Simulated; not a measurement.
# Al3Y3Ge2Ni, r2SCAN: a self-consistent calculation at fixed positions

Program: an electronic-structure code (development build), plane waves with its own PAW datasets. The cell is strained, with displaced atoms. It was generated, and needn't be a real material.

## Input

Lengths are in Å, energies in eV and positions fractional. Keys for the starting density, mixing and convergence are left out.

```yaml
crystal:
  lattice:
    - [3.497914, 6.030822, 0.126884]
    - [-3.377802, 5.961475, -0.114875]
    - [0.144626, 0.004148, 4.076775]
  atoms:
    - { symbol: Al, position: [0.210757, 0.776838, 0.526249] }
    - { symbol: Al, position: [0.758526, 0.03883, 0.544853] }
    - { symbol: Al, position: [0.032623, 0.223164, 0.441625] }
    - { symbol: "Y", position: [0.596069, 0.411196, 0.973564] }
    - { symbol: "Y", position: [0.409671, 0.011215, 0.989672] }
    - { symbol: "Y", position: [0.006719, 0.593283, 0.952865] }
    - { symbol: Ge, position: [0.350278, 0.347251, 0.510194] }
    - { symbol: Ge, position: [0.651487, 0.677739, 0.509347] }
    - { symbol: Ni, position: [0.001689, 0.993175, 0.022289] }
kpoints:
  mp_grid: { grid: [3, 3, 5], shift: [0.5, 0.5, 0.5] }
magnetization:
  spin_polarized: false
scf:
  occupations: { method: cold, width: 0.0224 }
  lower_state_search: "off"
hamiltonian:
  pseudopotentials: { kind: paw }
  xc: r2scan
basis:
  ecutwfc: 500
```

## Result

- Free energy: -27657.2457 eV per cell, -3073.0273 eV per atom (its zero depends on the PAW datasets)
- Energy extrapolated to zero smearing: -27657.2456 eV per cell
- Valence electrons: 88
- k-points at the start of the run: 23
- Spin: not polarised

Electrons near each atom are the smooth valence density's integral over a sphere (radii in Å: Al 1.40, Y 1.40, Ge 1.40, Ni 1.38). The spheres may overlap, only waves up to 11 Å⁻¹ are summed, and the values aren't ionic charges.

| Atom | Electrons |
|---|---|
| Al 1 | 2.28 |
| Al 2 | 2.26 |
| Al 3 | 2.18 |
| Y 4 | 9.01 |
| Y 5 | 9.00 |
| Y 6 | 9.01 |
| Ge 7 | 13.35 |
| Ge 8 | 13.17 |
| Ni 9 | 17.88 |

Long-wave Fourier components of the smooth valence density, as its integral over the cell times exp(-iG·r), in electrons:

| h k l | d, Å | Re | Im |
|---|---|---|---|
| 1 0 0 | 6.008 | -1.31 | -0.55 |
| 1 1 0 | 5.995 | 3.13 | 2.02 |
| 0 1 0 | 5.905 | 0.62 | 0.82 |
| 0 0 1 | 4.069 | 9.94 | 3.08 |
| 2 1 0 | 3.484 | 27.7 | 10.1 |
| 1 0 1 | 3.471 | 21.0 | -2.63 |
| 0 1 -1 | 3.449 | 20.8 | 4.00 |
| 1 -1 0 | 3.431 | 27.1 | -10.4 |
| 1 2 0 | 3.424 | 26.1 | -12.1 |
| 1 1 1 | 3.368 | 16.3 | -3.11 |
| 1 1 -1 | 3.365 | 19.0 | 3.04 |
| 1 0 -1 | 3.276 | 21.5 | 2.19 |
| 0 1 1 | 3.260 | 19.1 | -4.76 |
| 2 0 0 | 3.004 | 16.2 | -1.28 |

This state isn't known to be the ground state.
